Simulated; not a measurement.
# In3As4Ca2, r2SCAN: a self-consistent calculation at fixed positions

Program: an electronic-structure code (development build), plane waves with its own PAW datasets. The cell is a crystal's, with a point defect. It was generated, and needn't be a real material.

## Input

Lengths are in Å, energies in eV and positions fractional. Keys for the starting density, mixing and convergence are left out.

```yaml
crystal:
  lattice:
    - [4.068442, 0.159051, -0.093859]
    - [-1.896478, 3.603431, 0.091376]
    - [-0.401076, 0.21931, 17.572848]
  atoms:
    - { symbol: In, position: [0.327751, 0.683911, 0.173064] }
    - { symbol: In, position: [0.305524, 0.724888, 0.312585] }
    - { symbol: In, position: [0.678252, 0.336677, 0.823206] }
    - { symbol: As, position: [0.351968, 0.675612, 0.603967] }
    - { symbol: As, position: [0.604188, 0.384248, 0.104528] }
    - { symbol: As, position: [0.396299, 0.755881, 0.893617] }
    - { symbol: As, position: [0.679105, 0.307085, 0.400164] }
    - { symbol: Ca, position: [0.957678, 0.049511, 0.98876] }
    - { symbol: Ca, position: [0.921736, 0.985024, 0.50518] }
kpoints:
  mp_grid: { grid: [5, 5, 1], shift: [0.0, 0.0, 0.5] }
magnetization:
  spin_polarized: false
scf:
  occupations: { method: fermi_dirac }
  lower_state_search: "off"
hamiltonian:
  pseudopotentials: { kind: paw }
  xc: r2scan
basis:
  ecutwfc: 500
```

## Result

- Free energy: -39939.1335 eV per cell, -4437.6815 eV per atom (its zero depends on the PAW datasets)
- Energy extrapolated to zero smearing: -39939.0425 eV per cell
- Valence electrons: 119
- k-points at the start of the run: 13
- Spin: not polarised

Electrons near each atom are the smooth valence density's integral over a sphere (radii in Å: In 1.40, As 1.40, Ca 1.40). The spheres may overlap, only waves up to 11 Å⁻¹ are summed, and the values aren't ionic charges.

| Atom | Electrons |
|---|---|
| In 1 | 11.64 |
| In 2 | 11.47 |
| In 3 | 11.41 |
| As 4 | 13.74 |
| As 5 | 14.24 |
| As 6 | 14.27 |
| As 7 | 14.08 |
| Ca 8 | 8.46 |
| Ca 9 | 8.51 |

Long-wave Fourier components of the smooth valence density, as its integral over the cell times exp(-iG·r), in electrons:

| h k l | d, Å | Re | Im |
|---|---|---|---|
| 0 0 1 | 17.554 | 6.22 | -10.2 |
| 0 0 2 | 8.777 | 10.5 | 8.64 |
| 0 0 3 | 5.851 | -13.2 | 5.33 |
| 0 0 4 | 4.389 | -34.1 | -8.22 |
| 0 1 0 | 3.674 | -14.1 | 11.2 |
| 1 0 0 | 3.673 | -28.9 | -2.09 |
| 1 0 -1 | 3.617 | -5.16 | -1.71 |
| 0 1 1 | 3.616 | -4.72 | 3.82 |
| 0 1 -1 | 3.576 | -0.35 | -7.53 |
| 1 0 1 | 3.574 | -8.52 | 2.92 |
| 0 0 5 | 3.511 | 3.82 | 5.08 |
| 1 -1 0 | 3.440 | -23.7 | 9.01 |
| 1 0 -2 | 3.424 | 21.8 | 10.2 |
| 0 1 2 | 3.422 | 20.8 | 1.10 |

This state isn't known to be the ground state.
